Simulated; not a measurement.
# Cu2BiSn, a composed functional: a self-consistent calculation at fixed positions

Program: an electronic-structure code (development build), plane waves with its own PAW datasets. The cell is a known structure type with other elements put in, then strained and with its atoms displaced. It was generated, and needn't be a real material.

## Input

Lengths are in Å, energies in eV and positions fractional. Keys for the starting density, mixing and convergence are left out.

```yaml
crystal:
  lattice:
    - [-0.236024, 3.580988, 3.388811]
    - [3.062977, 0.037409, 3.115377]
    - [3.264057, 3.508634, -0.16367]
  atoms:
    - { symbol: Cu, position: [0.270454, 0.273844, 0.230948] }
    - { symbol: Cu, position: [0.734872, 0.765371, 0.742189] }
    - { symbol: Bi, position: [0.533023, 0.493428, 0.514687] }
    - { symbol: Sn, position: [0.06992, 0.008375, 0.961291] }
kpoints:
  mp_grid: { grid: [4, 5, 5], shift: [0.0, 0.5, 0.5] }
magnetization:
  spin_polarized: false
scf:
  occupations: { method: fermi_dirac, width: 0.0684 }
  lower_state_search: "off"
hamiltonian:
  pseudopotentials: { kind: paw }
  xc: { exchange: r2scan, correlation: pbesol }
basis:
  ecutwfc: 500
```

## Result

- Free energy: -31743.6049 eV per cell, -7935.9012 eV per atom (its zero depends on the PAW datasets)
- Energy extrapolated to zero smearing: -31743.5930 eV per cell
- Valence electrons: 67
- k-points at the start of the run: 51
- Spin: not polarised

Electrons near each atom are the smooth valence density's integral over a sphere (radii in Å: Cu 1.40, Bi 1.40, Sn 1.40). The spheres may overlap, only waves up to 11 Å⁻¹ are summed, and the values aren't ionic charges.

| Atom | Electrons |
|---|---|
| Cu 1 | 18.46 |
| Cu 2 | 18.51 |
| Bi 3 | 12.93 |
| Sn 4 | 12.25 |

Long-wave Fourier components of the smooth valence density, as its integral over the cell times exp(-iG·r), in electrons:

| h k l | d, Å | Re | Im |
|---|---|---|---|
| 1 0 0 | 4.127 | -4.57 | -2.13 |
| 0 0 1 | 4.016 | 0.75 | 3.43 |
| 1 1 1 | 3.739 | 3.24 | -0.08 |
| 0 1 0 | 3.687 | -0.89 | -0.79 |
| 1 0 1 | 3.525 | -13.1 | -6.65 |
| 1 1 0 | 3.311 | -13.5 | -1.42 |
| 0 1 1 | 3.260 | -13.1 | 2.39 |
| 1 0 -1 | 2.492 | 37.7 | -7.64 |
| 2 1 1 | 2.451 | 36.3 | -8.78 |
| 1 -1 0 | 2.402 | 37.5 | -1.13 |
| 1 1 2 | 2.385 | 37.8 | -1.28 |
| 0 1 -1 | 2.377 | 37.1 | -6.43 |
| 1 2 1 | 2.184 | 34.2 | -7.10 |
| 2 0 1 | 2.150 | 4.78 | -0.73 |

This state isn't known to be the ground state.
